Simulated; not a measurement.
# Te8Os4, r2SCAN: a self-consistent calculation at fixed positions

Program: an electronic-structure code (development build), plane waves with its own PAW datasets. The cell is strained, with displaced atoms. It was generated, and needn't be a real material.

## Input

Lengths are in Å, energies in eV and positions fractional. Keys for the starting density, mixing and convergence are left out.

```yaml
crystal:
  lattice:
    - [6.313887, 0.018917, -0.019887]
    - [0.018917, 6.546353, -0.056942]
    - [-0.019887, -0.056942, 6.548277]
  atoms:
    - { symbol: Te, position: [0.392401, 0.375403, 0.393586] }
    - { symbol: Te, position: [0.128879, 0.63558, 0.88903] }
    - { symbol: Te, position: [0.895637, 0.116928, 0.656478] }
    - { symbol: Te, position: [0.633998, 0.883785, 0.137488] }
    - { symbol: Te, position: [0.60806, 0.613748, 0.612266] }
    - { symbol: Te, position: [0.905003, 0.395129, 0.129779] }
    - { symbol: Te, position: [0.092083, 0.868936, 0.413783] }
    - { symbol: Te, position: [0.378565, 0.112442, 0.867421] }
    - { symbol: Os, position: [0.988488, 0.009006, 0.981337] }
    - { symbol: Os, position: [0.518246, 0.992238, 0.508827] }
    - { symbol: Os, position: [0.490644, 0.448811, 0.999451] }
    - { symbol: Os, position: [0.955767, 0.525884, 0.506454] }
kpoints:
  mp_grid: { grid: [3, 3, 3], shift: [0.0, 0.5, 0.5] }
magnetization:
  spin_polarized: false
scf:
  occupations: { method: fermi_dirac }
  lower_state_search: "off"
hamiltonian:
  pseudopotentials: { kind: paw }
  xc: r2scan
basis:
  ecutwfc: 500
```

## Result

- Free energy: -101545.7331 eV per cell, -8462.1444 eV per atom (its zero depends on the PAW datasets)
- Energy extrapolated to zero smearing: -101545.7293 eV per cell
- Valence electrons: 192
- k-points at the start of the run: 14
- Spin: not polarised

Electrons near each atom are the smooth valence density's integral over a sphere (radii in Å: Te 1.40, Os 1.40). The spheres may overlap, only waves up to 11 Å⁻¹ are summed, and the values aren't ionic charges.

| Atom | Electrons |
|---|---|
| Te 1 | 14.28 |
| Te 2 | 14.24 |
| Te 3 | 14.48 |
| Te 4 | 14.21 |
| Te 5 | 14.49 |
| Te 6 | 14.24 |
| Te 7 | 14.30 |
| Te 8 | 14.35 |
| Os 9 | 15.16 |
| Os 10 | 14.95 |
| Os 11 | 14.90 |
| Os 12 | 15.13 |

Long-wave Fourier components of the smooth valence density, as its integral over the cell times exp(-iG·r), in electrons:

| h k l | d, Å | Re | Im |
|---|---|---|---|
| 0 0 1 | 6.547 | -2.60 | 6.36 |
| 0 1 0 | 6.545 | 1.12 | 0.09 |
| 1 0 0 | 6.314 | 2.23 | 5.13 |
| 0 1 -1 | 4.670 | -0.15 | -14.2 |
| 0 1 1 | 4.589 | 3.10 | -1.80 |
| 1 0 -1 | 4.559 | -1.16 | -6.25 |
| 1 1 0 | 4.558 | -0.32 | 7.61 |
| 1 -1 0 | 4.531 | 3.83 | -5.52 |
| 1 0 1 | 4.531 | 7.16 | -3.26 |
| 1 1 -1 | 3.770 | 6.93 | -3.43 |
| 1 -1 1 | 3.739 | 7.71 | 6.78 |
| 1 -1 -1 | 3.713 | 4.45 | 3.84 |
| 1 1 1 | 3.712 | 12.0 | 12.0 |
| 0 0 2 | 3.274 | 42.9 | -0.02 |

This state isn't known to be the ground state.
